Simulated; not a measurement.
# Pt6Au4, a composed functional: a self-consistent calculation at fixed positions

Program: an electronic-structure code (development build), plane waves with its own PAW datasets. The cell is a known structure type with other elements put in, at an estimated volume. It was generated, and needn't be a real material.

## Input

Lengths are in Å, energies in eV and positions fractional. Keys for the starting density, mixing and convergence are left out.

```yaml
crystal:
  lattice:
    - [0.0, 0.0, 4.331237]
    - [0.0, -5.935984, 2.165618]
    - [7.237725, 0.0, -2.165618]
  atoms:
    - { symbol: Pt, position: [0.8107, 0.0, 0.0] }
    - { symbol: Pt, position: [0.5607, 0.5, 0.5] }
    - { symbol: Pt, position: [0.9391, 0.5332, 0.165] }
    - { symbol: Pt, position: [0.3073, 0.4668, 0.835] }
    - { symbol: Pt, position: [0.5241, 0.0332, 0.335] }
    - { symbol: Pt, position: [0.2223, 0.9668, 0.665] }
    - { symbol: Au, position: [0.5871, 0.7342, 0.9084] }
    - { symbol: Au, position: [0.4129, 0.2658, 0.0916] }
    - { symbol: Au, position: [0.4287, 0.2342, 0.5916] }
    - { symbol: Au, position: [0.0713, 0.7658, 0.4084] }
kpoints:
  mp_grid: { grid: [5, 3, 3], shift: [0.5, 0.0, 0.0] }
magnetization:
  spin_polarized: false
scf:
  occupations: { method: fermi_dirac }
  lower_state_search: "off"
hamiltonian:
  pseudopotentials: { kind: paw }
  xc: { exchange: r2scan, correlation: pbesol }
basis:
  ecutwfc: 500
```

## Result

- Free energy: -127991.1110 eV per cell, -12799.1111 eV per atom (its zero depends on the PAW datasets)
- Energy extrapolated to zero smearing: -127991.0305 eV per cell
- Valence electrons: 184
- k-points at the start of the run: 23
- Spin: not polarised

Electrons near each atom are the smooth valence density's integral over a sphere (radii in Å: Pt 1.40, Au 1.40). The spheres may overlap, only waves up to 11 Å⁻¹ are summed, and the values aren't ionic charges.

| Atom | Electrons |
|---|---|
| Pt 1 | 17.58 |
| Pt 2 | 17.58 |
| Pt 3 | 17.50 |
| Pt 4 | 17.50 |
| Pt 5 | 17.50 |
| Pt 6 | 17.50 |
| Au 7 | 18.93 |
| Au 8 | 18.93 |
| Au 9 | 18.93 |
| Au 10 | 18.93 |

Long-wave Fourier components of the smooth valence density, as its integral over the cell times exp(-iG·r), in electrons:

| h k l | d, Å | Re | Im |
|---|---|---|---|
| 0 1 1 | 4.590 | -4.95 | 0.00 |
| 0 1 -1 | 4.590 | -4.95 | 0.00 |
| 1 1 -1 | 3.917 | -34.7 | -13.4 |
| 1 0 0 | 3.917 | -34.7 | -13.4 |
| 1 0 -1 | 3.917 | -13.4 | 34.7 |
| 1 1 0 | 3.917 | -13.4 | 34.7 |
| 0 0 2 | 3.619 | 22.8 | 0.00 |
| 1 1 1 | 3.111 | -3.59 | 22.0 |
| 1 1 -2 | 3.111 | 22.0 | 3.59 |
| 1 0 1 | 3.111 | 22.0 | 3.59 |
| 1 0 -2 | 3.111 | -3.59 | 22.0 |
| 0 1 2 | 3.090 | -35.3 | 0.00 |
| 0 1 -2 | 3.090 | 35.3 | 0.00 |
| 0 2 0 | 2.968 | 15.7 | 0.00 |

This state isn't known to be the ground state.
